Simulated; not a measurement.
# Fe2Cl2Sb2, B3LYP: a self-consistent calculation at fixed positions

Program: an electronic-structure code (development build), plane waves with its own PAW datasets. The cell is a known structure type with other elements put in, at an estimated volume. It was generated, and needn't be a real material.

## Input

Lengths are in Å, energies in eV and positions fractional. Keys for the starting density, mixing and convergence are left out.

```yaml
crystal:
  lattice:
    - [4.279176, 0.0, 0.0]
    - [0.0, 8.729519, 0.0]
    - [0.0, 0.0, 3.765675]
  atoms:
    - { symbol: Fe, position: [0.0, 0.097, 0.5], spin: 4.0 }
    - { symbol: Fe, position: [0.5, 0.903, 0.0], spin: 4.0 }
    - { symbol: Cl, position: [0.0, 0.305, 0.0] }
    - { symbol: Cl, position: [0.5, 0.695, 0.5] }
    - { symbol: Sb, position: [0.0, 0.917, 0.0] }
    - { symbol: Sb, position: [0.5, 0.083, 0.5] }
kpoints:
  mp_grid: { grid: [4, 2, 5], shift: [0, 0, 0] }
magnetization:
  spin_polarized: true
scf:
  occupations: { method: fermi_dirac }
hamiltonian:
  pseudopotentials: { kind: paw }
  xc: b3lyp
basis:
  ecutwfc: 420
```

## Result

- Free energy: -24135.0643 eV per cell, -4022.5107 eV per atom (its zero depends on the PAW datasets)
- Energy extrapolated to zero smearing: -24135.0589 eV per cell
- Valence electrons: 76
- k-points at the start of the run: 18
- Spin: collinear
- Total spin moment of the cell: about 4.0 μB

Electrons near each atom are the smooth valence density's integral over a sphere (radii in Å: Fe 1.40, Cl 1.28, Sb 1.40). The spheres may overlap, only waves up to 11 Å⁻¹ are summed, and the values aren't ionic charges. The spin moments are the program's own, from other spheres that don't overlap.

| Atom | Electrons | Spin moment, μB |
|---|---|---|
| Fe 1 | 16.60 | 1.85 |
| Fe 2 | 16.60 | 1.85 |
| Cl 3 | 6.15 | 0.04 |
| Cl 4 | 6.15 | 0.04 |
| Sb 5 | 13.79 | -0.01 |
| Sb 6 | 13.79 | -0.01 |

Long-wave Fourier components of the smooth valence density, as its integral over the cell times exp(-iG·r), in electrons:

| h k l | d, Å | Re | Im |
|---|---|---|---|
| 0 1 0 | 8.729 | 44.6 | 0.00 |
| 0 2 0 | 4.365 | 13.1 | 0.00 |
| 1 1 0 | 3.842 | 0.00 | -13.0 |
| 1 -1 0 | 3.842 | 0.00 | 13.0 |
| 0 1 1 | 3.458 | 0.00 | 16.0 |
| 0 1 -1 | 3.458 | 0.00 | 16.0 |
| 1 2 0 | 3.056 | 0.00 | -1.75 |
| 1 -2 0 | 3.056 | 0.00 | 1.75 |
| 0 3 0 | 2.910 | 0.40 | 0.00 |
| 0 2 1 | 2.851 | 0.00 | 39.9 |
| 0 2 -1 | 2.851 | 0.00 | 39.9 |
| 1 0 1 | 2.827 | 0.93 | 0.00 |
| 1 0 -1 | 2.827 | 0.93 | 0.00 |
| 1 1 1 | 2.689 | -5.70 | 0.00 |

This state isn't known to be the ground state.
